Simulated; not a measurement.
# Ge2Pt4, PBE: a self-consistent calculation at fixed positions

Program: an electronic-structure code (development build), plane waves with its own PAW datasets. The cell is a known structure type with other elements put in, then strained and with its atoms displaced. It was generated, and needn't be a real material.

## Input

Lengths are in Å, energies in eV and positions fractional. Keys for the starting density, mixing and convergence are left out.

```yaml
crystal:
  lattice:
    - [0.094281, 3.679562, 3.65797]
    - [3.71995, 0.013378, 3.738873]
    - [3.747408, 3.787924, -0.014081]
  atoms:
    - { symbol: Ge, position: [0.986367, 0.991506, 0.032334] }
    - { symbol: Ge, position: [0.248872, 0.231076, 0.240533] }
    - { symbol: Pt, position: [0.614919, 0.621711, 0.613193] }
    - { symbol: Pt, position: [0.131459, 0.608128, 0.633361] }
    - { symbol: Pt, position: [0.64333, 0.617298, 0.133413] }
    - { symbol: Pt, position: [0.612252, 0.137307, 0.611621] }
kpoints:
  mp_grid: { grid: [4, 4, 4], shift: [0.0, 0.5, 0.0] }
magnetization:
  spin_polarized: false
scf:
  occupations: { method: fermi_dirac, width: 0.0196 }
  lower_state_search: "off"
hamiltonian:
  pseudopotentials: { kind: paw }
  xc: pbe
basis:
  ecutwfc: 420
```

## Result

- Free energy: -58680.9497 eV per cell, -9780.1583 eV per atom (its zero depends on the PAW datasets)
- Energy extrapolated to zero smearing: -58680.9461 eV per cell
- Valence electrons: 100
- k-points at the start of the run: 32
- Spin: not polarised

Electrons near each atom are the smooth valence density's integral over a sphere (radii in Å: Ge 1.40, Pt 1.40). The spheres may overlap, only waves up to 11 Å⁻¹ are summed, and the values aren't ionic charges.

| Atom | Electrons |
|---|---|
| Ge 1 | 12.52 |
| Ge 2 | 12.54 |
| Pt 3 | 17.25 |
| Pt 4 | 17.34 |
| Pt 5 | 17.22 |
| Pt 6 | 17.24 |

Long-wave Fourier components of the smooth valence density, as its integral over the cell times exp(-iG·r), in electrons:

| h k l | d, Å | Re | Im |
|---|---|---|---|
| 0 0 1 | 4.336 | -9.46 | 4.50 |
| 1 1 1 | 4.315 | -12.2 | -7.54 |
| 0 1 0 | 4.294 | -9.46 | 6.51 |
| 1 0 0 | 4.170 | -8.68 | 8.33 |
| 1 0 1 | 3.725 | 7.15 | -1.87 |
| 1 1 0 | 3.704 | -0.67 | 0.20 |
| 0 1 1 | 3.685 | 1.91 | -3.41 |
| 1 1 2 | 2.664 | 17.4 | 0.49 |
| 0 1 -1 | 2.661 | 17.5 | 4.36 |
| 1 2 1 | 2.637 | 17.3 | 1.22 |
| 2 1 1 | 2.593 | 17.1 | -0.56 |
| 1 0 -1 | 2.588 | 17.0 | 2.35 |
| 1 -1 0 | 2.577 | 17.3 | -1.90 |
| 1 0 2 | 2.276 | 15.2 | 18.3 |

This state isn't known to be the ground state.
